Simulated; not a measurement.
# Ba2O6MnW, r2SCAN +U: a self-consistent calculation at fixed positions

Program: an electronic-structure code (development build), plane waves with its own PAW datasets. The cell is strained, with displaced atoms. It was generated, and needn't be a real material.

## Input

Lengths are in Å, energies in eV and positions fractional. Keys for the starting density, mixing and convergence are left out.

```yaml
crystal:
  lattice:
    - [-0.022902, 3.936537, 4.030602]
    - [4.04046, -0.098974, 4.106673]
    - [3.911545, 3.883693, 0.029941]
  atoms:
    - { symbol: Ba, position: [0.252939, 0.2409, 0.256578] }
    - { symbol: Ba, position: [0.772569, 0.738176, 0.748046] }
    - { symbol: O, position: [0.760332, 0.235038, 0.244609] }
    - { symbol: O, position: [0.223523, 0.758123, 0.287478] }
    - { symbol: O, position: [0.252495, 0.736831, 0.779066] }
    - { symbol: O, position: [0.719607, 0.263641, 0.762677] }
    - { symbol: O, position: [0.231868, 0.268489, 0.724626] }
    - { symbol: O, position: [0.750356, 0.757283, 0.251754] }
    - { symbol: Mn, position: [0.010707, 0.984989, 0.998693] }
    - { symbol: W, position: [0.484853, 0.503447, 0.501215] }
kpoints:
  mp_grid: { grid: [4, 4, 4], shift: [0.0, 0.5, 0.5] }
magnetization:
  spin_polarized: false
scf:
  occupations: { method: cold, width: 0.0273 }
  lower_state_search: "off"
hamiltonian:
  pseudopotentials: { kind: paw }
  xc: r2scan
  hubbard:
    projectors: atomic
    sites:
      - { species: Mn, l: d, u_eff: 5.49 }
      - { species: O, l: p, u_eff: 1.86 }
basis:
  ecutwfc: 500
```

## Result

- Free energy: -29643.7367 eV per cell, -2964.3737 eV per atom (its zero depends on the PAW datasets)
- Energy extrapolated to zero smearing: -29643.7364 eV per cell
- Valence electrons: 85
- k-points at the start of the run: 32
- Spin: not polarised

Electrons near each atom are the smooth valence density's integral over a sphere (radii in Å: Ba 1.40, O 0.95, Mn 1.40, W 1.40). The spheres may overlap, only waves up to 11 Å⁻¹ are summed, and the values aren't ionic charges.

| Atom | Electrons |
|---|---|
| Ba 1 | 7.44 |
| Ba 2 | 7.44 |
| O 3 | 5.74 |
| O 4 | 5.84 |
| O 5 | 5.80 |
| O 6 | 5.77 |
| O 7 | 5.79 |
| O 8 | 5.75 |
| Mn 9 | 15.16 |
| W 10 | 12.84 |

Eigenvalues of the Hubbard occupation matrices (for one spin):

- O 3 2p: 0.90 0.92 0.93
- O 4 2p: 0.91 0.92 0.92
- O 5 2p: 0.90 0.91 0.94
- O 6 2p: 0.91 0.92 0.93
- O 7 2p: 0.91 0.92 0.94
- O 8 2p: 0.90 0.92 0.94
- Mn 9 3d: 0.22 0.30 0.48 0.98 0.98

Long-wave Fourier components of the smooth valence density, as the integral over the cell of the density times exp(-iG·r), in electrons:

| h k l | d, Å | Re | Im |
|---|---|---|---|
| 0 1 0 | 4.736 | 1.71 | 1.42 |
| 1 0 0 | 4.619 | 3.94 | -1.77 |
| 1 1 1 | 4.580 | 3.47 | -0.09 |
| 0 0 1 | 4.536 | 1.56 | 0.16 |
| 1 1 0 | 4.052 | 20.8 | 3.08 |
| 0 1 1 | 3.984 | 20.6 | -2.13 |
| 1 0 1 | 3.957 | 20.6 | 1.01 |
| 1 2 1 | 2.879 | 14.2 | 0.57 |
| 1 -1 0 | 2.863 | 14.2 | -1.57 |
| 0 1 -1 | 2.847 | 14.1 | 3.27 |
| 2 1 1 | 2.816 | 13.9 | -2.52 |
| 1 0 -1 | 2.805 | 13.2 | 2.28 |
| 1 1 2 | 2.756 | 13.6 | 4.16 |
| 1 2 0 | 2.469 | 3.11 | 0.78 |

A later search on this cell and these settings reached a state 1.0 meV per atom lower, so the state above isn't the ground state. Spin polarisation was switched off, and a magnetic state may lie much lower.
